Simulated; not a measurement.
# F3KMn, a composed functional: a self-consistent calculation at fixed positions

Program: an electronic-structure code (development build), plane waves with its own PAW datasets. The cell is strained, with displaced atoms. It was generated, and needn't be a real material.

## Input

Lengths are in Å, energies in eV and positions fractional. Keys for the starting density, mixing and convergence are left out.

```yaml
crystal:
  lattice:
    - [4.107852, -0.016547, 0.011678]
    - [-0.016547, 4.154634, -0.036335]
    - [0.011678, -0.036335, 4.038051]
  atoms:
    - { symbol: F, position: [0.470149, 0.953305, 0.059794] }
    - { symbol: F, position: [0.051121, 0.487439, 0.037515] }
    - { symbol: F, position: [0.954958, 0.018239, 0.505645] }
    - { symbol: K, position: [0.502051, 0.536179, 0.546687] }
    - { symbol: Mn, position: [0.000936, 0.016752, 0.989379] }
kpoints:
  mp_grid: { grid: [5, 4, 5], shift: [0.5, 0.5, 0.5] }
magnetization:
  spin_polarized: false
scf:
  occupations: { method: fermi_dirac }
  lower_state_search: "off"
hamiltonian:
  pseudopotentials: { kind: paw }
  xc:
    exchange: { pbe: { weight: 1.0, kappa: 0.992, mu: 0.182 } }
    correlation: pbe
basis:
  ecutwfc: 420
```

## Result

- Free energy: -7833.9856 eV per cell, -1566.7971 eV per atom (its zero depends on the PAW datasets)
- Energy extrapolated to zero smearing: -7833.8775 eV per cell
- Valence electrons: 45
- k-points at the start of the run: 50
- Spin: not polarised

Electrons near each atom are the smooth valence density's integral over a sphere (radii in Å: F 0.96, K 1.40, Mn 1.40). The spheres may overlap, only waves up to 11 Å⁻¹ are summed, and the values aren't ionic charges.

| Atom | Electrons |
|---|---|
| F 1 | 6.70 |
| F 2 | 6.70 |
| F 3 | 6.71 |
| K 4 | 7.86 |
| Mn 5 | 14.63 |

Long-wave Fourier components of the smooth valence density, as its integral over the cell times exp(-iG·r), in electrons:

| h k l | d, Å | Re | Im |
|---|---|---|---|
| 0 1 0 | 4.154 | 11.7 | 0.78 |
| 1 0 0 | 4.108 | 11.4 | -1.39 |
| 0 0 1 | 4.037 | 11.5 | -0.88 |
| 1 -1 0 | 2.933 | 9.62 | 6.89 |
| 0 1 -1 | 2.921 | 8.67 | 0.66 |
| 1 1 0 | 2.909 | 10.2 | -2.62 |
| 1 0 1 | 2.888 | 8.85 | -4.01 |
| 1 0 -1 | 2.871 | 10.4 | -4.43 |
| 0 1 1 | 2.870 | 9.04 | -1.60 |
| 1 -1 1 | 2.392 | -7.51 | 5.14 |
| 1 1 -1 | 2.370 | -7.52 | -6.28 |
| 1 -1 -1 | 2.354 | -7.87 | -4.03 |
| 1 1 1 | 2.351 | -7.87 | 2.59 |
| 0 2 0 | 2.077 | 22.1 | -1.01 |

This state isn't known to be the ground state.
